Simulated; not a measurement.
# Co2O6LuPr, PBEsol: a self-consistent calculation at fixed positions

Program: an electronic-structure code (development build), plane waves with its own PAW datasets. The cell is a slab in vacuum. It was generated, and needn't be a real material.

## Input

Lengths are in Å, energies in eV and positions fractional. Keys for the starting density, mixing and convergence are left out.

```yaml
crystal:
  lattice:
    - [3.869305, 0.0, 0.0]
    - [0.144712, -8.432792, 0.0]
    - [0.0, 0.0, 19.7293637]
  atoms:
    - { symbol: Co, position: [0.514186, 0.206224, 0.43575048] }
    - { symbol: Co, position: [0.517771, 0.609029, 0.52423009] }
    - { symbol: O, position: [0.979848, 0.196507, 0.43082991] }
    - { symbol: O, position: [0.508679, 0.082811, 0.51885052] }
    - { symbol: O, position: [0.024205, 0.635684, 0.52928603] }
    - { symbol: O, position: [0.507278, 0.742174, 0.44512713] }
    - { symbol: Lu, position: [0.01086, 0.912459, 0.47755989] }
    - { symbol: Pr, position: [0.030346, 0.306839, 0.56917009] }
    - { symbol: O, position: [0.518637, 0.812057, 0.56709151] }
    - { symbol: O, position: [0.514661, 0.421153, 0.47869641] }
kpoints:
  mp_grid: { grid: [5, 2, 1], shift: [0.5, 0.5, 0.0] }
magnetization:
  spin_polarized: false
scf:
  occupations: { method: fermi_dirac }
  lower_state_search: "off"
hamiltonian:
  pseudopotentials: { kind: paw }
  xc: pbesol
efield:
  axis: 3
  dipole_correction: true
  amplitude: -0.013
basis:
  ecutwfc: 420
```

## Result

- Free energy: -34997.8944 eV per cell, -3499.7894 eV per atom (its zero depends on the PAW datasets)
- Energy extrapolated to zero smearing: -34997.4207 eV per cell
- Valence electrons: 108
- k-points at the start of the run: 5
- Spin: not polarised

Electrons near each atom are the smooth valence density's integral over a sphere (radii in Å: Co 1.39, O 0.95, Lu 1.40, Pr 1.40). The spheres may overlap, only waves up to 11 Å⁻¹ are summed, and the values aren't ionic charges.

| Atom | Electrons |
|---|---|
| Co 1 | 16.99 |
| Co 2 | 17.48 |
| O 3 | 5.56 |
| O 4 | 5.50 |
| O 5 | 5.51 |
| O 6 | 5.48 |
| Lu 7 | 22.59 |
| Pr 8 | 10.28 |
| O 9 | 5.41 |
| O 10 | 5.53 |

Long-wave Fourier components of the smooth valence density, as its integral over the cell times exp(-iG·r), in electrons:

| h k l | d, Å | Re | Im |
|---|---|---|---|
| 0 0 1 | 19.729 | -102 | -3.37 |
| 0 0 2 | 9.865 | 86.7 | 6.52 |
| 0 1 0 | 8.433 | 7.71 | 1.09 |
| 0 1 1 | 7.754 | -12.5 | -9.76 |
| 0 1 -1 | 7.754 | -2.21 | 4.35 |
| 0 0 3 | 6.577 | -64.7 | -9.07 |
| 0 1 2 | 6.410 | 15.7 | 20.0 |
| 0 1 -2 | 6.410 | -3.14 | -6.07 |
| 0 1 3 | 5.186 | -16.9 | -29.8 |
| 0 1 -3 | 5.186 | 7.47 | 4.77 |
| 0 0 4 | 4.932 | 40.9 | 10.5 |
| 0 1 4 | 4.258 | 15.7 | 37.1 |
| 0 1 -4 | 4.258 | -10.0 | -1.93 |
| 0 2 0 | 4.216 | -14.6 | -3.74 |

This state isn't known to be the ground state.
